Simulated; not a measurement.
# AsH4, PBE: a self-consistent calculation at fixed positions

Program: an electronic-structure code (development build), plane waves with its own PAW datasets. The system is an isolated atom, molecule or cluster in a periodic box.

## Input

Lengths are in Å, energies in eV and positions fractional. Keys for the starting density, mixing and convergence are left out.

```yaml
crystal:
  lattice:
    - [10.852747, 0.0, 0.0]
    - [0.0, 10.852747, 0.0]
    - [0.0, 0.0, 10.852747]
  atoms:
    - { symbol: As, position: [0.5, 0.5, 0.5] }
    - { symbol: H, position: [0.581004241, 0.581004241, 0.581004241] }
    - { symbol: H, position: [0.581004241, 0.418995759, 0.418995759] }
    - { symbol: H, position: [0.418995759, 0.581004241, 0.418995759] }
    - { symbol: H, position: [0.418995759, 0.418995759, 0.581004241] }
kpoints:
  mp_grid: { grid: [1, 1, 1], shift: [0.0, 0.0, 0.0] }
magnetization:
  spin_polarized: false
scf:
  occupations: { method: gaussian, width: 0.0111 }
  lower_state_search: "off"
hamiltonian:
  pseudopotentials: { kind: paw }
  xc: pbe
total_charge: 1
basis:
  ecutwfc: 420
```

## Result

- Free energy: -4913.2874 eV per cell, -982.6575 eV per atom (its zero depends on the PAW datasets)
- Energy extrapolated to zero smearing: -4913.2874 eV per cell
- Valence electrons: 18
- k-points at the start of the run: 1
- Spin: not polarised

Electrons near each atom are the smooth valence density's integral over a sphere (radii in Å: As 1.40, H 0.66). The spheres may overlap, only waves up to 11 Å⁻¹ are summed, and the values aren't ionic charges.

| Atom | Electrons |
|---|---|
| As 1 | 14.57 |
| H 2 | 0.65 |
| H 3 | 0.65 |
| H 4 | 0.65 |
| H 5 | 0.65 |

Long-wave Fourier components of the smooth valence density, as its integral over the cell times exp(-iG·r), in electrons:

| h k l | d, Å | Re | Im |
|---|---|---|---|
| 0 0 1 | 10.853 | -17.0 | 0.00 |
| 0 1 0 | 10.853 | -17.0 | 0.00 |
| 1 0 0 | 10.853 | -17.0 | 0.00 |
| 0 1 1 | 7.674 | 16.2 | 0.00 |
| 0 1 -1 | 7.674 | 16.2 | 0.00 |
| 1 0 1 | 7.674 | 16.2 | 0.00 |
| 1 0 -1 | 7.674 | 16.2 | 0.00 |
| 1 1 0 | 7.674 | 16.2 | 0.00 |
| 1 -1 0 | 7.674 | 16.2 | 0.00 |
| 1 1 1 | 6.266 | -15.4 | -0.34 |
| 1 1 -1 | 6.266 | -15.4 | 0.34 |
| 1 -1 1 | 6.266 | -15.4 | 0.34 |
| 1 -1 -1 | 6.266 | -15.4 | -0.34 |
| 0 0 2 | 5.426 | 14.5 | 0.00 |

This state isn't known to be the ground state.
